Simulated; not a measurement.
# Ir3PrB2, PBE: a self-consistent calculation at fixed positions

Program: an electronic-structure code (development build), plane waves with its own PAW datasets. The cell is strained, with displaced atoms. It was generated, and needn't be a real material.

## Input

Lengths are in Å, energies in eV and positions fractional. Keys for the starting density, mixing and convergence are left out.

```yaml
crystal:
  lattice:
    - [2.745979, 4.843116, -0.019206]
    - [-2.704926, 4.819414, -0.036448]
    - [0.00971, -0.018094, 3.093385]
  atoms:
    - { symbol: Ir, position: [0.494994, 0.508005, 0.460072], spin: 1.0 }
    - { symbol: Ir, position: [0.490863, 0.024314, 0.507588], spin: -1.0 }
    - { symbol: Ir, position: [0.014382, 0.459253, 0.499357], spin: 1.0 }
    - { symbol: Pr, position: [0.984573, 0.005261, 0.978911], spin: -2.0 }
    - { symbol: B, position: [0.325439, 0.350384, 0.988869] }
    - { symbol: B, position: [0.692974, 0.673159, 0.925062] }
kpoints:
  mp_grid: { grid: [4, 4, 6], shift: [0.0, 0.0, 0.0] }
magnetization:
  spin_polarized: true
scf:
  occupations: { method: tetrahedron }
hamiltonian:
  pseudopotentials: { kind: paw }
  xc: pbe
basis:
  ecutwfc: 420
```

## Result

- Free energy: -43055.2511 eV per cell, -7175.8752 eV per atom (its zero depends on the PAW datasets)
- Valence electrons: 70
- k-points at the start of the run: 52
- Spin: collinear
- Total spin moment of the cell: about -1.9 μB

Electrons near each atom are the smooth valence density's integral over a sphere (radii in Å: Ir 1.40, Pr 1.40, B 1.15). The spheres may overlap, only waves up to 11 Å⁻¹ are summed, and the values aren't ionic charges. The spin moments are the program's own, from other spheres that don't overlap.

| Atom | Electrons | Spin moment, μB |
|---|---|---|
| Ir 1 | 16.23 | 0.05 |
| Ir 2 | 16.39 | 0.03 |
| Ir 3 | 16.49 | 0.03 |
| Pr 4 | 10.60 | -1.95 |
| B 5 | 3.33 | 0.01 |
| B 6 | 3.13 | 0.01 |

Long-wave Fourier components of the smooth valence density, as the integral over the cell of the density times exp(-iG·r), in electrons:

| h k l | d, Å | Re | Im |
|---|---|---|---|
| 1 1 0 | 4.831 | -6.75 | -0.30 |
| 1 0 0 | 4.765 | -6.37 | -1.46 |
| 0 1 0 | 4.730 | -6.52 | -4.96 |
| 0 0 1 | 3.093 | -21.9 | -0.50 |
| 2 1 0 | 2.783 | -2.12 | -0.85 |
| 1 2 0 | 2.762 | -2.52 | 6.23 |
| 1 -1 0 | 2.725 | -1.41 | 2.58 |
| 1 1 -1 | 2.619 | 11.8 | 3.66 |
| 0 1 -1 | 2.602 | 11.6 | 0.01 |
| 1 0 -1 | 2.595 | 12.2 | -0.18 |
| 1 0 1 | 2.594 | 11.2 | 3.89 |
| 1 1 1 | 2.591 | 12.0 | -1.05 |
| 0 1 1 | 2.575 | 11.0 | 5.64 |
| 2 2 0 | 2.415 | 25.6 | 1.38 |

This state isn't known to be the ground state. An open f shell has many self-consistent states, and a run often ends in a higher one.
